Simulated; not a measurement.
# I2Ag2As2, PBEsol: a self-consistent calculation at fixed positions

Program: an electronic-structure code (development build), plane waves with its own PAW datasets. The cell is a known structure type with other elements put in, at an estimated volume. It was generated, and needn't be a real material.

## Input

Lengths are in Å, energies in eV and positions fractional. Keys for the starting density, mixing and convergence are left out.

```yaml
crystal:
  lattice:
    - [4.800229, 0.0, 0.0]
    - [-2.400115, 4.157122, 0.0]
    - [0.0, 0.0, 8.787525]
  atoms:
    - { symbol: I, position: [0.0, 0.0, 0.0] }
    - { symbol: I, position: [0.0, 0.0, 0.5] }
    - { symbol: Ag, position: [0.3333, 0.6667, 0.75] }
    - { symbol: Ag, position: [0.6666, 0.3333, 0.25] }
    - { symbol: As, position: [0.3333, 0.6667, 0.25] }
    - { symbol: As, position: [0.6666, 0.3333, 0.75] }
kpoints:
  mp_grid: { grid: [4, 4, 2], shift: [0.0, 0.0, 0.5] }
magnetization:
  spin_polarized: false
scf:
  occupations: { method: fermi_dirac }
  lower_state_search: "off"
hamiltonian:
  pseudopotentials: { kind: paw }
  xc: pbesol
basis:
  ecutwfc: 420
```

## Result

- Free energy: -39531.8814 eV per cell, -6588.6469 eV per atom (its zero depends on the PAW datasets)
- Energy extrapolated to zero smearing: -39531.8135 eV per cell
- Valence electrons: 102
- k-points at the start of the run: 7
- Spin: not polarised

Electrons near each atom are the smooth valence density's integral over a sphere (radii in Å: I 1.40, Ag 1.40, As 1.40). The spheres may overlap, only waves up to 11 Å⁻¹ are summed, and the values aren't ionic charges.

| Atom | Electrons |
|---|---|
| I 1 | 14.89 |
| I 2 | 14.89 |
| Ag 3 | 17.90 |
| Ag 4 | 17.90 |
| As 5 | 13.60 |
| As 6 | 13.60 |

Long-wave Fourier components of the smooth valence density, as its integral over the cell times exp(-iG·r), in electrons:

| h k l | d, Å | Re | Im |
|---|---|---|---|
| 0 0 2 | 4.394 | -29.2 | 0.00 |
| 0 1 0 | 4.157 | -1.69 | 0.00 |
| 1 0 0 | 4.157 | -1.71 | -0.01 |
| 1 -1 0 | 4.157 | -1.71 | -0.01 |
| 0 1 1 | 3.758 | -5.46 | 0.00 |
| 0 1 -1 | 3.758 | 5.46 | 0.00 |
| 1 -1 1 | 3.758 | -5.46 | 0.00 |
| 1 -1 -1 | 3.758 | 5.46 | 0.00 |
| 1 0 1 | 3.758 | 5.46 | 0.00 |
| 1 0 -1 | 3.758 | -5.46 | 0.00 |
| 0 1 2 | 3.020 | 42.9 | 0.00 |
| 0 1 -2 | 3.020 | 42.9 | 0.00 |
| 1 0 2 | 3.020 | 42.9 | 0.01 |
| 1 0 -2 | 3.020 | 42.9 | 0.01 |

This state isn't known to be the ground state.
